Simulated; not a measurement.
# Cs4As6, BLYP: a self-consistent calculation at fixed positions

Program: an electronic-structure code (development build), plane waves with its own PAW datasets. The cell is a known structure type with other elements put in, then strained and with its atoms displaced. It was generated, and needn't be a real material.

## Input

Lengths are in Å, energies in eV and positions fractional. Keys for the starting density, mixing and convergence are left out.

```yaml
crystal:
  lattice:
    - [-5.171516, 0.025364, 5.023479]
    - [5.189701, -0.151116, 5.042693]
    - [-0.12363, 7.737525, 4.933162]
  atoms:
    - { symbol: Cs, position: [0.752543, 0.250591, 0.4968] }
    - { symbol: Cs, position: [0.253015, 0.745432, 0.498811] }
    - { symbol: As, position: [0.12247, 0.131031, 0.136895] }
    - { symbol: As, position: [0.266613, 0.270605, 0.850968] }
    - { symbol: As, position: [0.871839, 0.887211, 0.851341] }
    - { symbol: As, position: [0.742401, 0.743003, 0.137952] }
    - { symbol: As, position: [0.850346, 0.849538, 0.287845] }
    - { symbol: As, position: [0.141546, 0.140157, 0.7177] }
    - { symbol: Cs, position: [0.710506, 0.286585, 0.997679] }
    - { symbol: Cs, position: [0.292389, 0.711252, 0.002073] }
kpoints:
  mp_grid: { grid: [3, 3, 3], shift: [0.0, 0.0, 0.5] }
magnetization:
  spin_polarized: false
scf:
  occupations: { method: fermi_dirac, width: 0.0479 }
  lower_state_search: "off"
hamiltonian:
  pseudopotentials: { kind: paw }
  xc: blyp
basis:
  ecutwfc: 420
```

## Result

- Free energy: -51961.4218 eV per cell, -5196.1422 eV per atom (its zero depends on the PAW datasets)
- Energy extrapolated to zero smearing: -51961.4218 eV per cell
- Valence electrons: 126
- k-points at the start of the run: 14
- Spin: not polarised

Electrons near each atom are the smooth valence density's integral over a sphere (radii in Å: Cs 1.40, As 1.40). The spheres may overlap, only waves up to 11 Å⁻¹ are summed, and the values aren't ionic charges.

| Atom | Electrons |
|---|---|
| Cs 1 | 6.68 |
| Cs 2 | 6.67 |
| As 3 | 14.27 |
| As 4 | 14.41 |
| As 5 | 14.35 |
| As 6 | 14.46 |
| As 7 | 14.34 |
| As 8 | 14.40 |
| Cs 9 | 6.69 |
| Cs 10 | 6.69 |

Long-wave Fourier components of the smooth valence density, as its integral over the cell times exp(-iG·r), in electrons:

| h k l | d, Å | Re | Im |
|---|---|---|---|
| 0 0 1 | 7.795 | 28.9 | 1.14 |
| 0 1 0 | 6.665 | 30.7 | -0.54 |
| 1 0 1 | 6.556 | 31.0 | 0.14 |
| 1 0 0 | 6.528 | 30.4 | 0.85 |
| 0 1 1 | 6.456 | 31.9 | 0.13 |
| 1 -1 0 | 5.178 | 55.1 | 2.66 |
| 1 1 1 | 5.032 | -13.4 | 1.65 |
| 1 -1 1 | 4.383 | 25.5 | 2.47 |
| 0 1 -1 | 4.306 | -20.7 | -1.80 |
| 1 1 0 | 4.277 | -9.90 | 1.22 |
| 1 -1 -1 | 4.247 | 26.2 | -0.05 |
| 1 0 2 | 4.226 | -21.2 | -0.67 |
| 1 0 -1 | 4.204 | -20.4 | -0.08 |
| 1 1 2 | 4.180 | -7.06 | -0.69 |

This state isn't known to be the ground state.
